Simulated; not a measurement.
# TaP, r2SCAN: a self-consistent calculation at fixed positions

Program: an electronic-structure code (development build), plane waves with its own PAW datasets. The cell is a known structure type with other elements put in, at an estimated volume. It was generated, and needn't be a real material.

## Input

Lengths are in Å, energies in eV and positions fractional. Keys for the starting density, mixing and convergence are left out.

```yaml
crystal:
  lattice:
    - [0.0, 2.60304, 2.60304]
    - [2.60304, 0.0, 2.60304]
    - [2.60304, 2.60304, 0.0]
  atoms:
    - { symbol: Ta, position: [0.0, 0.0, 0.0] }
    - { symbol: P, position: [0.5, 0.5, 0.5] }
kpoints:
  mp_grid: { grid: [6, 6, 6], shift: [0.0, 0.0, 0.0] }
magnetization:
  spin_polarized: false
scf:
  occupations: { method: fermi_dirac, width: 0.0151 }
  lower_state_search: "off"
hamiltonian:
  pseudopotentials: { kind: paw }
  xc: r2scan
basis:
  ecutwfc: 500
```

## Result

- Free energy: -10704.2460 eV per cell, -5352.1230 eV per atom (its zero depends on the PAW datasets)
- Energy extrapolated to zero smearing: -10704.2445 eV per cell
- Valence electrons: 18
- k-points at the start of the run: 16
- Spin: not polarised

Electrons near each atom are the smooth valence density's integral over a sphere (radii in Å: Ta 1.40, P 1.39). The spheres may overlap, only waves up to 11 Å⁻¹ are summed, and the values aren't ionic charges.

| Atom | Electrons |
|---|---|
| Ta 1 | 11.10 |
| P 2 | 4.97 |

Long-wave Fourier components of the smooth valence density, as the integral over the cell of the density times exp(-iG·r), in electrons:

| h k l | d, Å | Re | Im |
|---|---|---|---|
| 0 0 1 | 3.006 | 4.71 | 0.00 |
| 0 1 0 | 3.006 | 4.71 | 0.00 |
| 1 0 0 | 3.006 | 4.71 | 0.00 |
| 1 1 1 | 3.006 | 4.71 | 0.00 |
| 0 1 1 | 2.603 | 6.63 | 0.00 |
| 1 0 1 | 2.603 | 6.63 | 0.00 |
| 1 1 0 | 2.603 | 6.63 | 0.00 |
| 0 1 -1 | 1.841 | 2.97 | 0.00 |
| 1 0 -1 | 1.841 | 2.97 | 0.00 |
| 1 1 2 | 1.841 | 2.97 | 0.00 |
| 1 2 1 | 1.841 | 2.97 | 0.00 |
| 1 -1 0 | 1.841 | 2.97 | 0.00 |
| 2 1 1 | 1.841 | 2.97 | 0.00 |
| 0 1 2 | 1.570 | 2.07 | 0.00 |

This state isn't known to be the ground state.
